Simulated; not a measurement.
# SrNiO2, ωPBEh: a self-consistent calculation at fixed positions

Program: an electronic-structure code (development build), plane waves with its own PAW datasets. The cell is a known structure type with other elements put in, then strained and with its atoms displaced. It was generated, and needn't be a real material.

## Input

Lengths are in Å, energies in eV and positions fractional. Keys for the starting density, mixing and convergence are left out.

```yaml
crystal:
  lattice:
    - [3.923903, 0.019297, 0.03213]
    - [0.019297, 3.868409, 0.004164]
    - [0.027973, 0.003626, 3.483986]
  atoms:
    - { symbol: Sr, position: [0.467795, 0.498384, 0.522188] }
    - { symbol: Ni, position: [0.016871, 0.968313, 0.019676], spin: 2.0 }
    - { symbol: O, position: [0.546625, 0.924579, 0.946348] }
    - { symbol: O, position: [0.981169, 0.581766, 0.998414] }
kpoints:
  mp_grid: { grid: [3, 3, 3], shift: [0, 0, 0] }
magnetization:
  spin_polarized: true
scf:
  occupations: { method: cold, width: 0.0179 }
hamiltonian:
  pseudopotentials: { kind: paw }
  xc: wpbeh
basis:
  ecutwfc: 420
```

## Result

The hybrid ran on the mesh above. Its free energy and density were then corrected to a 5×5×5 mesh, by adding the change that a PBE run showed between the two meshes.

- Free energy: -10519.3265 eV per cell, -2629.8316 eV per atom (its zero depends on the PAW datasets)
- Valence electrons: 40
- k-points at the start of the run: 14
- Spin: collinear, with every site's spin moment under 0.01 μB

Electrons near each atom are the smooth valence density's integral over a sphere (radii in Å: Sr 1.40, Ni 1.38, O 0.95). The spheres may overlap, only waves up to 11 Å⁻¹ are summed, and the values aren't ionic charges.

| Atom | Electrons |
|---|---|
| Sr 1 | 8.18 |
| Ni 2 | 19.13 |
| O 3 | 5.72 |
| O 4 | 6.00 |

Long-wave Fourier components of the smooth valence density, as its integral over the cell times exp(-iG·r), in electrons:

| h k l | d, Å | Re | Im |
|---|---|---|---|
| 1 0 0 | 3.923 | 9.05 | -0.71 |
| 0 1 0 | 3.868 | 8.66 | 7.81 |
| 0 0 1 | 3.484 | 18.4 | 0.68 |
| 1 1 0 | 2.768 | 8.90 | 3.04 |
| 1 -1 0 | 2.741 | 9.90 | -2.70 |
| 1 0 1 | 2.626 | 16.1 | -2.30 |
| 0 1 1 | 2.591 | 15.5 | 5.37 |
| 0 1 -1 | 2.586 | 16.0 | 7.10 |
| 1 0 -1 | 2.584 | 16.8 | 4.32 |
| 1 1 1 | 2.181 | 2.34 | -0.99 |
| 1 -1 1 | 2.165 | 1.57 | -5.44 |
| 1 1 -1 | 2.154 | 1.90 | 3.29 |
| 1 -1 -1 | 2.144 | 4.09 | -1.85 |
| 2 0 0 | 1.962 | 17.6 | -2.30 |

This state isn't known to be the ground state.
